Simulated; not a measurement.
# Ga12La, LDA: a self-consistent calculation at fixed positions

Program: an electronic-structure code (development build), plane waves with its own PAW datasets. The system is an isolated atom, molecule or cluster in a periodic box.

## Input

Lengths are in Å, energies in eV and positions fractional. Keys for the starting density, mixing and convergence are left out.

```yaml
crystal:
  lattice:
    - [14.710123, 0.0, 0.0]
    - [0.0, 14.710123, 0.0]
    - [0.0, 0.0, 14.710123]
  atoms:
    - { symbol: Ga, position: [0.35490623, 0.416246819, 0.351696754] }
    - { symbol: Ga, position: [0.499985492, 0.33246851, 0.351696754] }
    - { symbol: Ga, position: [0.35490623, 0.416246819, 0.648303246] }
    - { symbol: Ga, position: [0.499985492, 0.33246851, 0.648303246] }
    - { symbol: Ga, position: [0.35490623, 0.583753181, 0.351696754] }
    - { symbol: Ga, position: [0.35490623, 0.583753181, 0.648303246] }
    - { symbol: Ga, position: [0.645064754, 0.416246819, 0.351696754] }
    - { symbol: Ga, position: [0.645064754, 0.416246819, 0.648303246] }
    - { symbol: Ga, position: [0.499985492, 0.66753149, 0.351696754] }
    - { symbol: Ga, position: [0.645064754, 0.583753181, 0.351696754] }
    - { symbol: Ga, position: [0.499985492, 0.66753149, 0.648303246] }
    - { symbol: Ga, position: [0.645064754, 0.583753181, 0.648303246] }
    - { symbol: La, position: [0.5, 0.5, 0.5] }
kpoints:
  mp_grid: { grid: [1, 1, 1], shift: [0.0, 0.0, 0.0] }
magnetization:
  spin_polarized: false
scf:
  occupations: { method: fermi_dirac }
  lower_state_search: "off"
hamiltonian:
  pseudopotentials: { kind: paw }
  xc: lda
basis:
  ecutwfc: 420
```

## Result

- Free energy: -50544.6095 eV per cell, -3888.0469 eV per atom (its zero depends on the PAW datasets)
- Energy extrapolated to zero smearing: -50544.3235 eV per cell
- Valence electrons: 167
- k-points at the start of the run: 1
- Spin: not polarised

Electrons near each atom are the smooth valence density's integral over a sphere (radii in Å: Ga 1.40, La 1.40). The spheres may overlap, only waves up to 11 Å⁻¹ are summed, and the values aren't ionic charges.

| Atom | Electrons |
|---|---|
| Ga 1 | 11.88 |
| Ga 2 | 11.88 |
| Ga 3 | 11.88 |
| Ga 4 | 11.88 |
| Ga 5 | 11.88 |
| Ga 6 | 11.88 |
| Ga 7 | 11.88 |
| Ga 8 | 11.88 |
| Ga 9 | 11.88 |
| Ga 10 | 11.88 |
| Ga 11 | 11.88 |
| Ga 12 | 11.88 |
| La 13 | 8.23 |

Long-wave Fourier components of the smooth valence density, as its integral over the cell times exp(-iG·r), in electrons:

| h k l | d, Å | Re | Im |
|---|---|---|---|
| 0 0 1 | 14.710 | -102 | 0.00 |
| 0 1 0 | 14.710 | -124 | 0.00 |
| 1 0 0 | 14.710 | -124 | -0.01 |
| 0 1 1 | 10.402 | 76.3 | 0.00 |
| 0 1 -1 | 10.402 | 76.3 | 0.00 |
| 1 0 1 | 10.402 | 76.3 | 0.01 |
| 1 0 -1 | 10.402 | 76.3 | 0.01 |
| 1 1 0 | 10.402 | 87.6 | 0.01 |
| 1 -1 0 | 10.402 | 87.6 | 0.01 |
| 1 1 1 | 8.493 | -55.0 | 0.00 |
| 1 1 -1 | 8.493 | -55.0 | 0.00 |
| 1 -1 1 | 8.493 | -55.0 | 0.00 |
| 1 -1 -1 | 8.493 | -55.0 | 0.00 |
| 0 0 2 | 7.355 | -32.8 | 0.00 |

This state isn't known to be the ground state.
